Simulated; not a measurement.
# V2Na2N2, a composed functional: a self-consistent calculation at fixed positions

Program: an electronic-structure code (development build), plane waves with its own PAW datasets. The cell is a known structure type with other elements put in, at an estimated volume. It was generated, and needn't be a real material.

## Input

Lengths are in Å, energies in eV and positions fractional. Keys for the starting density, mixing and convergence are left out.

```yaml
crystal:
  lattice:
    - [1.543847, 2.674018, 0.0]
    - [-1.543847, 2.674018, 0.0]
    - [0.0, 0.0, 10.097539]
  atoms:
    - { symbol: V, position: [0.0, 0.0, 4.0e-05], spin: 2.0 }
    - { symbol: V, position: [0.0, 0.0, 0.50004], spin: -2.0 }
    - { symbol: Na, position: [0.3333, 0.3334, 0.2466], spin: 0.0 }
    - { symbol: Na, position: [0.6666, 0.6667, 0.7466], spin: 0.0 }
    - { symbol: "N", position: [0.6667, 0.6666, 0.098], spin: 0.0 }
    - { symbol: "N", position: [0.3334, 0.3333, 0.598], spin: 0.0 }
kpoints:
  mp_grid: { grid: [7, 7, 2], shift: [0, 0, 0] }
magnetization:
  spin_polarized: true
scf:
  occupations: { method: fermi_dirac }
hamiltonian:
  pseudopotentials: { kind: paw }
  xc:
    exchange: pbe
    correlation: pbe
    exx: { coeff: 0.307, omega: 0.137 }
basis:
  ecutwfc: 420
```

## Result

- Free energy: -9563.7554 eV per cell, -1593.9592 eV per atom (its zero depends on the PAW datasets)
- Energy extrapolated to zero smearing: -9563.7519 eV per cell
- Valence electrons: 54
- k-points at the start of the run: 50
- Spin: collinear
- Total spin moment of the cell: about 0.0 μB

Electrons near each atom are the smooth valence density's integral over a sphere (radii in Å: V 1.40, Na 1.40, N 1.02). The spheres may overlap, only waves up to 11 Å⁻¹ are summed, and the values aren't ionic charges. The spin moments are the program's own, from other spheres that don't overlap.

| Atom | Electrons | Spin moment, μB |
|---|---|---|
| V 1 | 12.33 | 1.71 |
| V 2 | 12.33 | -1.71 |
| Na 3 | 8.58 | -0.01 |
| Na 4 | 8.58 | 0.01 |
| N 5 | 4.90 | -0.20 |
| N 6 | 4.90 | 0.20 |

Long-wave Fourier components of the smooth valence density, as its integral over the cell times exp(-iG·r), in electrons:

| h k l | d, Å | Re | Im |
|---|---|---|---|
| 0 0 2 | 5.049 | 8.83 | -9.26 |
| 0 1 0 | 2.674 | 5.62 | 0.00 |
| 1 0 0 | 2.674 | 5.68 | -0.03 |
| 1 1 0 | 2.674 | 5.69 | -0.03 |
| 0 1 1 | 2.585 | -7.74 | 4.03 |
| 0 1 -1 | 2.585 | 7.74 | 4.02 |
| 1 0 1 | 2.585 | -7.83 | 4.04 |
| 1 0 -1 | 2.585 | 7.74 | 4.03 |
| 1 1 1 | 2.585 | 7.84 | -4.04 |
| 1 1 -1 | 2.585 | -7.74 | -4.03 |
| 0 0 4 | 2.524 | 22.0 | -2.67 |
| 0 1 2 | 2.363 | 18.7 | 2.76 |
| 0 1 -2 | 2.363 | 18.7 | -2.76 |
| 1 0 2 | 2.363 | 18.8 | 2.77 |

This state isn't known to be the ground state.
